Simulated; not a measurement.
# Gd6Pt2Ru2, a composed functional: a self-consistent calculation at fixed positions

Program: an electronic-structure code (development build), plane waves with its own PAW datasets. The cell is a known structure type with other elements put in, then strained and with its atoms displaced. It was generated, and needn't be a real material.

## Input

Lengths are in Å, energies in eV and positions fractional. Keys for the starting density, mixing and convergence are left out.

```yaml
crystal:
  lattice:
    - [0.002807, 3.799393, 0.007391]
    - [6.663681, -1.894761, -0.004312]
    - [3.099717, -0.015178, -8.959421]
  atoms:
    - { symbol: Gd, position: [0.355519, 0.735979, 0.00974] }
    - { symbol: Gd, position: [0.59602, 0.277375, 0.992929] }
    - { symbol: Gd, position: [0.421846, 0.71518, 0.384301] }
    - { symbol: Gd, position: [0.647257, 0.266451, 0.62974] }
    - { symbol: Gd, position: [0.102783, 0.215947, 0.328885] }
    - { symbol: Gd, position: [0.889581, 0.800947, 0.686811] }
    - { symbol: Pt, position: [0.015469, 0.032581, 0.864195] }
    - { symbol: Pt, position: [0.931047, 0.934919, 0.133006] }
    - { symbol: Ru, position: [0.265897, 0.501985, 0.760621] }
    - { symbol: Ru, position: [0.724704, 0.50364, 0.242279] }
kpoints:
  mp_grid: { grid: [5, 3, 2], shift: [0.0, 0.0, 0.0] }
magnetization:
  spin_polarized: false
scf:
  occupations: { method: fermi_dirac }
  lower_state_search: "off"
hamiltonian:
  pseudopotentials: { kind: paw }
  xc:
    exchange: { pbe: { weight: 1.0, kappa: 0.707, mu: 0.1739 } }
    correlation: pbesol
basis:
  ecutwfc: 420
```

## Result

- Free energy: -92326.5931 eV per cell, -9232.6593 eV per atom (its zero depends on the PAW datasets)
- Energy extrapolated to zero smearing: -92324.2717 eV per cell
- Valence electrons: 176
- k-points at the start of the run: 16
- Spin: not polarised

Electrons near each atom are the smooth valence density's integral over a sphere (radii in Å: Gd 1.40, Pt 1.40, Ru 1.40). The spheres may overlap, only waves up to 11 Å⁻¹ are summed, and the values aren't ionic charges.

| Atom | Electrons |
|---|---|
| Gd 1 | 16.13 |
| Gd 2 | 15.99 |
| Gd 3 | 15.95 |
| Gd 4 | 15.94 |
| Gd 5 | 16.08 |
| Gd 6 | 16.15 |
| Pt 7 | 17.35 |
| Pt 8 | 17.31 |
| Ru 9 | 15.22 |
| Ru 10 | 15.31 |

Long-wave Fourier components of the smooth valence density, as its integral over the cell times exp(-iG·r), in electrons:

| h k l | d, Å | Re | Im |
|---|---|---|---|
| 0 0 1 | 8.959 | 19.3 | 1.68 |
| 0 1 0 | 6.298 | 0.98 | 3.07 |
| 0 1 1 | 6.193 | 17.8 | 6.66 |
| 0 1 -1 | 4.506 | 10.2 | -0.39 |
| 0 0 2 | 4.479 | -17.8 | 1.57 |
| 0 1 2 | 4.391 | 18.4 | -1.85 |
| 1 0 0 | 3.640 | 4.61 | 5.76 |
| 1 -1 0 | 3.635 | 21.7 | 4.02 |
| 1 -1 -1 | 3.490 | -1.49 | -2.20 |
| 1 0 1 | 3.485 | 4.81 | 1.48 |
| 0 2 1 | 3.331 | 9.85 | 8.00 |
| 1 0 -1 | 3.271 | 1.26 | -5.18 |
| 1 -1 1 | 3.259 | 7.27 | -8.64 |
| 0 1 -2 | 3.191 | 6.96 | 1.62 |

This state isn't known to be the ground state.
